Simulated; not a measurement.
# Ca2Ni2Ge2H2, a composed functional: a self-consistent calculation at fixed positions

Program: an electronic-structure code (development build), plane waves with its own PAW datasets. The cell is strained, with displaced atoms. It was generated, and needn't be a real material.

## Input

Lengths are in Å, energies in eV and positions fractional. Keys for the starting density, mixing and convergence are left out.

```yaml
crystal:
  lattice:
    - [4.210395, -0.037375, 0.043688]
    - [-0.037375, 4.174399, -0.074121]
    - [0.084728, -0.143751, 7.596262]
  atoms:
    - { symbol: Ca, position: [0.247054, 0.276007, 0.151918] }
    - { symbol: Ca, position: [0.74045, 0.769368, 0.874816] }
    - { symbol: Ni, position: [0.808002, 0.280681, 0.499652] }
    - { symbol: Ni, position: [0.238058, 0.738639, 0.497523] }
    - { symbol: Ge, position: [0.232091, 0.214105, 0.665014] }
    - { symbol: Ge, position: [0.764155, 0.754966, 0.338163] }
    - { symbol: H, position: [0.754955, 0.269437, 0.993881] }
    - { symbol: H, position: [0.305781, 0.749343, 0.998936] }
kpoints:
  mp_grid: { grid: [3, 3, 1], shift: [0, 0, 0] }
magnetization:
  spin_polarized: false
scf:
  occupations: { method: fermi_dirac }
hamiltonian:
  pseudopotentials: { kind: paw }
  xc:
    exchange: hjs_pbesol
    correlation: pbesol
    exx: { coeff: 0.27, omega: 0.193 }
basis:
  ecutwfc: 420
```

## Result

The hybrid ran on the mesh above. Its free energy and density were then corrected to a 4×4×3 mesh, by adding the change that a PBEsol run showed between the two meshes.

- Free energy: -23800.2226 eV per cell, -2975.0278 eV per atom (its zero depends on the PAW datasets)
- Valence electrons: 86
- k-points at the start of the run: 5
- Spin: not polarised

Electrons near each atom are the smooth valence density's integral over a sphere (radii in Å: Ca 1.40, Ni 1.38, Ge 1.40, H 0.66). The spheres may overlap, only waves up to 11 Å⁻¹ are summed, and the values aren't ionic charges.

| Atom | Electrons |
|---|---|
| Ca 1 | 8.38 |
| Ca 2 | 8.39 |
| Ni 3 | 17.75 |
| Ni 4 | 17.76 |
| Ge 5 | 13.00 |
| Ge 6 | 12.99 |
| H 7 | 0.64 |
| H 8 | 0.65 |

Long-wave Fourier components of the smooth valence density, as its integral over the cell times exp(-iG·r), in electrons:

| h k l | d, Å | Re | Im |
|---|---|---|---|
| 0 0 1 | 7.591 | -34.6 | -1.09 |
| 1 0 0 | 4.209 | 8.42 | -0.89 |
| 0 1 0 | 4.172 | -1.60 | 0.60 |
| 0 0 2 | 3.796 | 19.4 | 1.21 |
| 1 0 1 | 3.715 | 0.04 | 1.44 |
| 0 1 -1 | 3.714 | -6.20 | -2.93 |
| 1 0 -1 | 3.649 | -16.2 | 1.81 |
| 0 1 1 | 3.601 | 10.8 | 3.49 |
| 1 -1 0 | 2.989 | 1.42 | 2.87 |
| 1 1 0 | 2.938 | -2.94 | -6.49 |
| 0 1 -2 | 2.860 | 22.5 | 2.33 |
| 1 0 2 | 2.849 | -21.9 | 0.73 |
| 1 -1 1 | 2.821 | 22.6 | -0.28 |
| 1 0 -2 | 2.790 | 30.7 | 1.78 |

This state isn't known to be the ground state.
